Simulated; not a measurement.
# SeYb, PBE: a self-consistent calculation at fixed positions

Program: an electronic-structure code (development build), plane waves with its own PAW datasets. The cell is a known structure type with other elements put in, then strained and with its atoms displaced. It was generated, and needn't be a real material.

## Input

Lengths are in Å, energies in eV and positions fractional. Keys for the starting density, mixing and convergence are left out.

```yaml
crystal:
  lattice:
    - [1.0e-06, 2.85689, 2.891999]
    - [2.862227, 0.006575, 2.885425]
    - [2.837836, 2.825925, 0.030966]
  atoms:
    - { symbol: Se, position: [0.528374, 0.512672, 0.470178] }
    - { symbol: Yb, position: [0.979931, 0.964407, 0.072115] }
kpoints:
  mp_grid: { grid: [5, 6, 6], shift: [0.0, 0.0, 0.5] }
magnetization:
  spin_polarized: false
scf:
  occupations: { method: fermi_dirac }
  lower_state_search: "off"
hamiltonian:
  pseudopotentials: { kind: paw }
  xc: pbe
basis:
  ecutwfc: 420
```

## Result

- Free energy: -19267.6099 eV per cell, -9633.8049 eV per atom (its zero depends on the PAW datasets)
- Energy extrapolated to zero smearing: -19267.5873 eV per cell
- Valence electrons: 40
- k-points at the start of the run: 90
- Spin: not polarised

Electrons near each atom are the smooth valence density's integral over a sphere (radii in Å: Se 1.40, Yb 1.40). The spheres may overlap, only waves up to 11 Å⁻¹ are summed, and the values aren't ionic charges.

| Atom | Electrons |
|---|---|
| Se 1 | 15.27 |
| Yb 2 | 22.20 |

Long-wave Fourier components of the smooth valence density, as its integral over the cell times exp(-iG·r), in electrons:

| h k l | d, Å | Re | Im |
|---|---|---|---|
| 1 0 0 | 3.310 | 5.81 | 4.27 |
| 1 1 1 | 3.309 | 5.70 | -0.98 |
| 0 1 0 | 3.299 | 5.36 | 4.80 |
| 0 0 1 | 3.262 | 4.20 | -9.75 |
| 1 1 0 | 2.873 | 25.4 | 2.79 |
| 0 1 1 | 2.850 | 26.1 | -2.50 |
| 1 0 1 | 2.838 | 25.6 | -5.02 |
| 2 1 1 | 2.032 | 19.8 | -1.67 |
| 1 2 1 | 2.032 | 19.8 | 0.27 |
| 1 -1 0 | 2.020 | 19.8 | -1.94 |
| 1 0 -1 | 2.015 | 17.4 | 3.78 |
| 0 1 -1 | 2.006 | 16.8 | 5.44 |
| 1 1 2 | 2.002 | 17.9 | -5.40 |
| 2 2 1 | 1.738 | 3.51 | 4.58 |

This state isn't known to be the ground state.
